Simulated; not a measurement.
# Ni4FeGe2S7, r2SCAN: a self-consistent calculation at fixed positions

Program: an electronic-structure code (development build), plane waves with its own PAW datasets. The cell is a known structure type with other elements put in, at an estimated volume. It was generated, and needn't be a real material.

## Input

Lengths are in Å, energies in eV and positions fractional. Keys for the starting density, mixing and convergence are left out.

```yaml
crystal:
  lattice:
    - [0.0, 5.34244954, 0.0]
    - [5.85222968, -2.67122477, 0.0]
    - [1.25234408, 0.0, -8.22155332]
  atoms:
    - { symbol: Ni, position: [0.84838, 0.28596, 0.06516] }
    - { symbol: Ni, position: [0.56242, 0.71404, 0.93484] }
    - { symbol: Ni, position: [0.42127, 0.42294, 0.35771] }
    - { symbol: Ni, position: [0.99833, 0.57706, 0.64229] }
    - { symbol: Fe, position: [0.72, 0.0, 0.5] }
    - { symbol: Ge, position: [0.15374, 0.85048, 0.21629] }
    - { symbol: Ge, position: [0.30326, 0.14952, 0.78371] }
    - { symbol: S, position: [0.9789, 0.0, 0.0] }
    - { symbol: S, position: [0.52764, 0.13668, 0.28209] }
    - { symbol: S, position: [0.39096, 0.86332, 0.71791] }
    - { symbol: S, position: [0.2366, 0.5678, 0.1469] }
    - { symbol: S, position: [0.6688, 0.4322, 0.8531] }
    - { symbol: S, position: [0.82728, 0.71376, 0.4182] }
    - { symbol: S, position: [0.11352, 0.28624, 0.5818] }
kpoints:
  mp_grid: { grid: [4, 3, 3], shift: [0.0, 0.5, 0.5] }
magnetization:
  spin_polarized: false
scf:
  occupations: { method: fermi_dirac }
  lower_state_search: "off"
hamiltonian:
  pseudopotentials: { kind: paw }
  xc: r2scan
basis:
  ecutwfc: 500
```

## Result

- Free energy: -42816.2474 eV per cell, -3058.3034 eV per atom (its zero depends on the PAW datasets)
- Energy extrapolated to zero smearing: -42816.0029 eV per cell
- Valence electrons: 158
- k-points at the start of the run: 19
- Spin: not polarised

Electrons near each atom are the smooth valence density's integral over a sphere (radii in Å: Ni 1.38, Fe 1.40, Ge 1.40, S 1.32). The spheres may overlap, only waves up to 11 Å⁻¹ are summed, and the values aren't ionic charges.

| Atom | Electrons |
|---|---|
| Ni 1 | 17.72 |
| Ni 2 | 17.72 |
| Ni 3 | 17.73 |
| Ni 4 | 17.73 |
| Fe 5 | 15.66 |
| Ge 6 | 13.43 |
| Ge 7 | 13.43 |
| S 8 | 5.45 |
| S 9 | 5.49 |
| S 10 | 5.49 |
| S 11 | 5.52 |
| S 12 | 5.52 |
| S 13 | 5.48 |
| S 14 | 5.48 |

Long-wave Fourier components of the smooth valence density, as its integral over the cell times exp(-iG·r), in electrons:

| h k l | d, Å | Re | Im |
|---|---|---|---|
| 0 0 1 | 8.222 | 0.71 | 0.00 |
| 0 1 0 | 5.785 | -7.66 | 0.00 |
| 0 1 1 | 5.107 | -4.60 | 0.00 |
| 1 0 0 | 4.850 | -3.19 | 3.65 |
| 1 -1 0 | 4.850 | -3.19 | 3.65 |
| 0 1 -1 | 4.428 | 5.32 | 0.00 |
| 1 0 1 | 4.298 | -4.55 | 7.24 |
| 1 -1 -1 | 4.298 | -4.55 | 7.24 |
| 0 0 2 | 4.111 | 5.94 | 0.00 |
| 1 0 -1 | 4.067 | -1.24 | 0.91 |
| 1 -1 1 | 4.067 | -1.24 | 0.91 |
| 0 1 2 | 3.618 | 0.99 | 0.00 |
| 1 0 2 | 3.239 | 3.33 | -4.93 |
| 1 -1 -2 | 3.239 | 3.33 | -4.93 |

This state isn't known to be the ground state.
